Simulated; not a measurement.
# Sb2Rb2Mn2, PBE +U: a self-consistent calculation at fixed positions

Program: an electronic-structure code (development build), plane waves with its own PAW datasets. The cell matches entry 1538916 of the Crystallography Open Database, at 0.982 times its volume per atom.

## Input

Lengths are in Å, energies in eV and positions fractional. Keys for the starting density, mixing and convergence are left out.

```yaml
crystal:
  lattice:
    - [4.703893, 0.0, 0.0]
    - [0.0, 4.703893, 0.0]
    - [0.0, 0.0, 8.412524]
  atoms:
    - { symbol: Sb, position: [0.0, 0.5, 0.178] }
    - { symbol: Sb, position: [0.5, 0.0, 0.822] }
    - { symbol: Rb, position: [0.0, 0.5, 0.646] }
    - { symbol: Rb, position: [0.5, 0.0, 0.354] }
    - { symbol: Mn, position: [0.0, 0.0, 0.0], spin: 4.5, spin_axis: [0.95542, 0.26486, 0.13046] }
    - { symbol: Mn, position: [0.5, 0.5, 0.0], spin: 4.5, spin_axis: [-0.79807, 0.33081, -0.50365] }
kpoints:
  mp_grid: { grid: [4, 4, 2], shift: [0.5, 0.5, 0.0] }
magnetization:
  noncollinear: true
  spin_orbit: false
scf:
  occupations: { method: fermi_dirac, width: 0.0372 }
hamiltonian:
  pseudopotentials: { kind: paw }
  xc: pbe
  hubbard:
    sites: [{ species: Mn, l: d, u_eff: 6.99 }]
    projectors: all-electron-ortho-atomic
basis:
  ecutwfc: 420
```

## Result

- Free energy: -27299.5923 eV per cell, -4549.9320 eV per atom (its zero depends on the PAW datasets)
- Energy extrapolated to zero smearing: -27299.5923 eV per cell
- Valence electrons: 78
- k-points at the start of the run: 32
- Spin: spinor wavefunctions
- Total spin moment of the cell: about (0.0, 0.0, 0.0) μB

Electrons near each atom are the smooth valence density's integral over a sphere (radii in Å: Sb 1.40, Rb 1.40, Mn 1.40). The spheres may overlap, only waves up to 11 Å⁻¹ are summed, and the values aren't ionic charges. The spin moments are the program's own, under a smooth weight round each atom that overlaps its neighbours', so an atom can show some of a neighbour's spin and they needn't add up to the total.

| Atom | Electrons | Spin moment (x, y, z), μB |
|---|---|---|
| Sb 1 | 13.31 | 0.00, 0.00, 0.00 |
| Sb 2 | 13.31 | 0.00, 0.00, 0.00 |
| Rb 3 | 7.48 | 0.00, 0.00, 0.00 |
| Rb 4 | 7.48 | 0.00, 0.00, 0.00 |
| Mn 5 | 13.88 | 4.01, -0.15, 1.45 |
| Mn 6 | 13.88 | -4.01, 0.15, -1.45 |

Eigenvalues of the Hubbard occupation matrices (spin and orbital together):

- Mn 5 3d: 0.02 0.04 0.05 0.05 0.06 0.99 0.99 0.99 1.00 1.00
- Mn 6 3d: 0.02 0.04 0.05 0.05 0.06 0.99 0.99 0.99 1.00 1.00

Long-wave Fourier components of the smooth valence density, as its integral over the cell times exp(-iG·r), in electrons:

| h k l | d, Å | Re | Im |
|---|---|---|---|
| 0 0 1 | 8.412 | 30.9 | 0.00 |
| 0 0 2 | 4.206 | 6.89 | 0.00 |
| 0 1 1 | 4.106 | 0.00 | 11.1 |
| 0 1 -1 | 4.106 | 0.00 | -11.1 |
| 1 0 1 | 4.106 | 0.00 | -11.1 |
| 1 0 -1 | 4.106 | 0.00 | 11.1 |
| 1 1 0 | 3.326 | -7.15 | 0.00 |
| 1 -1 0 | 3.326 | -7.15 | 0.00 |
| 0 1 2 | 3.135 | 0.00 | 23.0 |
| 0 1 -2 | 3.135 | 0.00 | -23.0 |
| 1 0 2 | 3.135 | 0.00 | -23.0 |
| 1 0 -2 | 3.135 | 0.00 | 23.0 |
| 1 1 1 | 3.093 | 18.2 | 0.00 |
| 1 1 -1 | 3.093 | 18.2 | 0.00 |

This state isn't known to be the ground state.
